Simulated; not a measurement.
# O6Tl6Hg2C2, PBE: a self-consistent calculation at fixed positions

Program: an electronic-structure code (development build), plane waves with its own PAW datasets. The cell is a known structure type with other elements put in, then strained and with its atoms displaced. It was generated, and needn't be a real material.

## Input

Lengths are in Å, energies in eV and positions fractional. Keys for the starting density, mixing and convergence are left out.

```yaml
crystal:
  lattice:
    - [4.017782, 6.582779, 0.076669]
    - [-4.014016, 6.645058, 0.212807]
    - [-0.110015, 0.137822, 6.147081]
  atoms:
    - { symbol: O, position: [0.675887, 0.50443, 0.250482] }
    - { symbol: O, position: [0.321483, 0.494848, 0.748057] }
    - { symbol: O, position: [0.811526, 0.173272, 0.247377] }
    - { symbol: O, position: [0.185858, 0.826849, 0.750853] }
    - { symbol: O, position: [0.015415, 0.300163, 0.249089] }
    - { symbol: O, position: [0.987013, 0.695047, 0.744327] }
    - { symbol: Tl, position: [0.255605, 0.905575, 0.251346] }
    - { symbol: Tl, position: [0.751189, 0.093239, 0.752702] }
    - { symbol: Tl, position: [0.840867, 0.746712, 0.245131] }
    - { symbol: Tl, position: [0.161535, 0.2539, 0.748443] }
    - { symbol: Hg, position: [0.499561, 0.002283, 0.996833] }
    - { symbol: Hg, position: [0.499737, 0.996491, 0.497926] }
    - { symbol: C, position: [0.834407, 0.324986, 0.250025] }
    - { symbol: C, position: [0.167139, 0.677549, 0.751437] }
    - { symbol: Tl, position: [0.409079, 0.345107, 0.248363] }
    - { symbol: Tl, position: [0.5898, 0.660463, 0.749315] }
kpoints:
  mp_grid: { grid: [3, 3, 3], shift: [0.0, 0.5, 0.5] }
magnetization:
  spin_polarized: false
scf:
  occupations: { method: fermi_dirac }
  lower_state_search: "off"
hamiltonian:
  pseudopotentials: { kind: paw }
  xc: pbe
basis:
  ecutwfc: 420
```

## Result

- Free energy: -100192.9347 eV per cell, -6262.0584 eV per atom (its zero depends on the PAW datasets)
- Energy extrapolated to zero smearing: -100192.8350 eV per cell
- Valence electrons: 162
- k-points at the start of the run: 14
- Spin: not polarised

Electrons near each atom are the smooth valence density's integral over a sphere (radii in Å: O 0.95, Tl 1.40, Hg 1.40, C 1.06). The spheres may overlap, only waves up to 11 Å⁻¹ are summed, and the values aren't ionic charges.

| Atom | Electrons |
|---|---|
| O 1 | 5.78 |
| O 2 | 5.77 |
| O 3 | 5.92 |
| O 4 | 5.98 |
| O 5 | 5.84 |
| O 6 | 5.82 |
| Tl 7 | 11.24 |
| Tl 8 | 11.22 |
| Tl 9 | 11.19 |
| Tl 10 | 11.20 |
| Hg 11 | 18.80 |
| Hg 12 | 18.79 |
| C 13 | 5.63 |
| C 14 | 5.74 |
| Tl 15 | 11.20 |
| Tl 16 | 11.22 |

Long-wave Fourier components of the smooth valence density, as its integral over the cell times exp(-iG·r), in electrons:

| h k l | d, Å | Re | Im |
|---|---|---|---|
| 0 1 0 | 6.881 | 29.0 | 0.36 |
| 1 0 0 | 6.843 | -29.1 | -0.34 |
| 1 1 0 | 6.609 | -27.4 | -0.19 |
| 0 0 1 | 6.140 | 0.28 | 0.12 |
| 0 1 1 | 4.706 | -10.4 | -0.41 |
| 1 1 1 | 4.600 | -10.4 | 0.58 |
| 1 0 -1 | 4.585 | -10.2 | 0.25 |
| 1 0 1 | 4.554 | 10.2 | 0.82 |
| 0 1 -1 | 4.466 | 10.9 | -0.96 |
| 1 1 -1 | 4.403 | 10.5 | 1.17 |
| 1 -1 0 | 4.014 | -18.9 | 0.58 |
| 1 2 0 | 3.873 | -19.1 | -0.97 |
| 2 1 0 | 3.852 | 18.5 | 1.08 |
| 0 2 0 | 3.440 | 5.52 | 0.39 |

This state isn't known to be the ground state.
